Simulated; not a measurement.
# CCl4, a composed functional: a self-consistent calculation at fixed positions

Program: an electronic-structure code (development build), plane waves with its own PAW datasets. The system is an isolated atom, molecule or cluster in a periodic box.

## Input

Lengths are in Å, energies in eV and positions fractional. Keys for the starting density, mixing and convergence are left out.

```yaml
crystal:
  lattice:
    - [13.730699, 0.0, 0.0]
    - [0.0, 13.924703, 0.0]
    - [0.0, 0.0, 13.7525]
  atoms:
    - { symbol: C, position: [0.521950284, 0.48377639, 0.475908839] }
    - { symbol: Cl, position: [0.589932981, 0.517810351, 0.590583037] }
    - { symbol: Cl, position: [0.589109166, 0.404353829, 0.410045274] }
    - { symbol: Cl, position: [0.410067019, 0.439990596, 0.514446533] }
    - { symbol: Cl, position: [0.508330098, 0.595646171, 0.409416963] }
kpoints:
  mp_grid: { grid: [1, 1, 1], shift: [0, 0, 0] }
magnetization:
  spin_polarized: false
scf:
  occupations: { method: fermi_dirac }
hamiltonian:
  pseudopotentials: { kind: paw }
  xc: { exchange: pbe, correlation: pbe, exx: { coeff: 0.304 } }
basis:
  ecutwfc: 420
```

## Result

- Free energy: -4573.5887 eV per cell, -914.7177 eV per atom (its zero depends on the PAW datasets)
- Valence electrons: 32
- k-points at the start of the run: 1
- Spin: not polarised

Electrons near each atom are the smooth valence density's integral over a sphere (radii in Å: C 1.06, Cl 1.28). The spheres may overlap, only waves up to 11 Å⁻¹ are summed, and the values aren't ionic charges.

| Atom | Electrons |
|---|---|
| C 1 | 4.13 |
| Cl 2 | 6.24 |
| Cl 3 | 6.43 |
| Cl 4 | 6.38 |
| Cl 5 | 6.30 |

Long-wave Fourier components of the smooth valence density, as its integral over the cell times exp(-iG·r), in electrons:

| h k l | d, Å | Re | Im |
|---|---|---|---|
| 0 1 0 | 13.925 | -28.0 | -2.08 |
| 0 0 1 | 13.752 | -27.7 | -3.54 |
| 1 0 0 | 13.731 | -27.7 | 4.48 |
| 0 1 1 | 9.785 | 24.1 | 4.40 |
| 0 1 -1 | 9.785 | 24.5 | -0.18 |
| 1 1 0 | 9.777 | 24.4 | -2.68 |
| 1 -1 0 | 9.777 | 24.1 | -5.11 |
| 1 0 1 | 9.717 | 24.5 | 0.29 |
| 1 0 -1 | 9.717 | 23.4 | -6.73 |
| 1 1 1 | 7.968 | -21.2 | -2.12 |
| 1 1 -1 | 7.968 | -20.7 | 5.01 |
| 1 -1 1 | 7.968 | -21.1 | 2.94 |
| 1 -1 -1 | 7.968 | -21.0 | 5.31 |
| 0 2 0 | 6.962 | 18.3 | 3.44 |

This state isn't known to be the ground state.
